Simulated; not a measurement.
# AlSnHSi, PBE: a self-consistent calculation at fixed positions

Program: an electronic-structure code (development build), plane waves with its own PAW datasets. The cell is a known structure type with other elements put in, then strained and with its atoms displaced. It was generated, and needn't be a real material.

## Input

Lengths are in Å, energies in eV and positions fractional. Keys for the starting density, mixing and convergence are left out.

```yaml
crystal:
  lattice:
    - [2.046731, 3.483886, 0.000727]
    - [-2.037979, 3.478833, -0.007718]
    - [0.010088, -0.004821, 4.801608]
  atoms:
    - { symbol: Al, position: [0.956678, 0.028197, 0.003964] }
    - { symbol: Sn, position: [0.682904, 0.659116, 0.569676] }
    - { symbol: H, position: [0.662517, 0.676017, 0.895224] }
    - { symbol: Si, position: [0.295422, 0.328832, 0.433186] }
kpoints:
  mp_grid: { grid: [5, 5, 4], shift: [0.5, 0.5, 0.0] }
magnetization:
  spin_polarized: false
scf:
  occupations: { method: fermi_dirac }
  lower_state_search: "off"
hamiltonian:
  pseudopotentials: { kind: paw }
  xc: pbe
basis:
  ecutwfc: 420
```

## Result

- Free energy: -7209.8433 eV per cell, -1802.4608 eV per atom (its zero depends on the PAW datasets)
- Energy extrapolated to zero smearing: -7209.8308 eV per cell
- Valence electrons: 22
- k-points at the start of the run: 51
- Spin: not polarised

Electrons near each atom are the smooth valence density's integral over a sphere (radii in Å: Al 1.40, Sn 1.40, H 0.66, Si 1.40). The spheres may overlap, only waves up to 11 Å⁻¹ are summed, and the values aren't ionic charges.

| Atom | Electrons |
|---|---|
| Al 1 | 1.73 |
| Sn 2 | 12.82 |
| H 3 | 0.75 |
| Si 4 | 3.59 |

Long-wave Fourier components of the smooth valence density, as its integral over the cell times exp(-iG·r), in electrons:

| h k l | d, Å | Re | Im |
|---|---|---|---|
| 0 0 1 | 4.802 | -9.98 | 4.12 |
| 1 0 0 | 3.527 | -3.85 | 7.70 |
| 0 1 0 | 3.519 | -5.29 | 6.85 |
| 1 1 0 | 3.481 | -5.75 | -7.12 |
| 1 0 1 | 2.846 | -0.56 | -6.53 |
| 0 1 -1 | 2.845 | 7.79 | -3.00 |
| 1 0 -1 | 2.839 | 6.89 | -3.65 |
| 0 1 1 | 2.832 | 0.82 | -6.55 |
| 1 1 -1 | 2.821 | 1.11 | 6.62 |
| 1 1 1 | 2.816 | 7.79 | 3.14 |
| 0 0 2 | 2.401 | 4.72 | -4.19 |
| 1 -1 0 | 2.042 | 5.73 | -0.78 |
| 2 1 0 | 2.020 | 5.60 | -0.85 |
| 1 2 0 | 2.016 | 5.67 | -0.07 |

This state isn't known to be the ground state.
